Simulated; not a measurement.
# S8Ta4, a composed functional: a self-consistent calculation at fixed positions

Program: an electronic-structure code (development build), plane waves with its own PAW datasets. The cell is a known structure type with other elements put in, at an estimated volume. It was generated, and needn't be a real material.

## Input

Lengths are in Å, energies in eV and positions fractional. Keys for the starting density, mixing and convergence are left out.

```yaml
crystal:
  lattice:
    - [6.556647, 0.0, 0.0]
    - [-3.118859, 5.640503, 0.0]
    - [-0.20861, -2.045291, 6.238323]
  atoms:
    - { symbol: S, position: [0.36, 0.4875, 0.2228] }
    - { symbol: S, position: [0.64, 0.5125, 0.7772] }
    - { symbol: Ta, position: [0.302, 0.3038, 0.4937] }
    - { symbol: Ta, position: [0.698, 0.6962, 0.5063] }
    - { symbol: S, position: [0.362, 0.983, 0.222] }
    - { symbol: S, position: [0.638, 0.017, 0.778] }
    - { symbol: S, position: [0.1221, 0.9893, 0.7089] }
    - { symbol: S, position: [0.8779, 0.0107, 0.2911] }
    - { symbol: S, position: [0.1221, 0.4893, 0.7089] }
    - { symbol: S, position: [0.8779, 0.5107, 0.2911] }
    - { symbol: Ta, position: [0.3027, 0.7474, 0.4943] }
    - { symbol: Ta, position: [0.6973, 0.2526, 0.5057] }
kpoints:
  mp_grid: { grid: [3, 4, 3], shift: [0.5, 0.5, 0.5] }
magnetization:
  spin_polarized: false
scf:
  occupations: { method: methfessel_paxton, width: 0.0106 }
  lower_state_search: "off"
hamiltonian:
  pseudopotentials: { kind: paw }
  xc: { exchange: r2scan, correlation: pbe }
basis:
  ecutwfc: 500
```

## Result

- Free energy: -47026.8825 eV per cell, -3918.9069 eV per atom (its zero depends on the PAW datasets)
- Energy extrapolated to zero smearing: -47026.8825 eV per cell
- Valence electrons: 100
- k-points at the start of the run: 18
- Spin: not polarised

Electrons near each atom are the smooth valence density's integral over a sphere (radii in Å: S 1.32, Ta 1.40). The spheres may overlap, only waves up to 11 Å⁻¹ are summed, and the values aren't ionic charges.

| Atom | Electrons |
|---|---|
| S 1 | 5.72 |
| S 2 | 5.72 |
| Ta 3 | 11.69 |
| Ta 4 | 11.69 |
| S 5 | 5.47 |
| S 6 | 5.47 |
| S 7 | 5.44 |
| S 8 | 5.44 |
| S 9 | 5.63 |
| S 10 | 5.63 |
| Ta 11 | 11.54 |
| Ta 12 | 11.54 |

Long-wave Fourier components of the smooth valence density, as its integral over the cell times exp(-iG·r), in electrons:

| h k l | d, Å | Re | Im |
|---|---|---|---|
| 0 0 1 | 6.238 | -44.8 | 0.00 |
| 1 0 0 | 5.639 | -11.9 | 0.00 |
| 1 -1 0 | 5.543 | 1.20 | 0.00 |
| 0 1 0 | 5.360 | -7.03 | 0.00 |
| 0 1 -1 | 4.887 | 6.77 | 0.00 |
| 1 0 -1 | 4.630 | 9.89 | 0.00 |
| 1 -1 1 | 4.467 | -0.80 | 0.00 |
| 1 -1 -1 | 3.881 | -1.73 | 0.00 |
| 1 0 1 | 3.845 | 4.35 | 0.00 |
| 0 1 1 | 3.555 | 5.80 | 0.00 |
| 2 -1 0 | 3.276 | 4.92 | 0.00 |
| 1 1 -1 | 3.219 | -2.79 | 0.00 |
| 1 1 0 | 3.163 | 2.67 | 0.00 |
| 0 1 -2 | 3.157 | -5.20 | 0.00 |

This state isn't known to be the ground state.
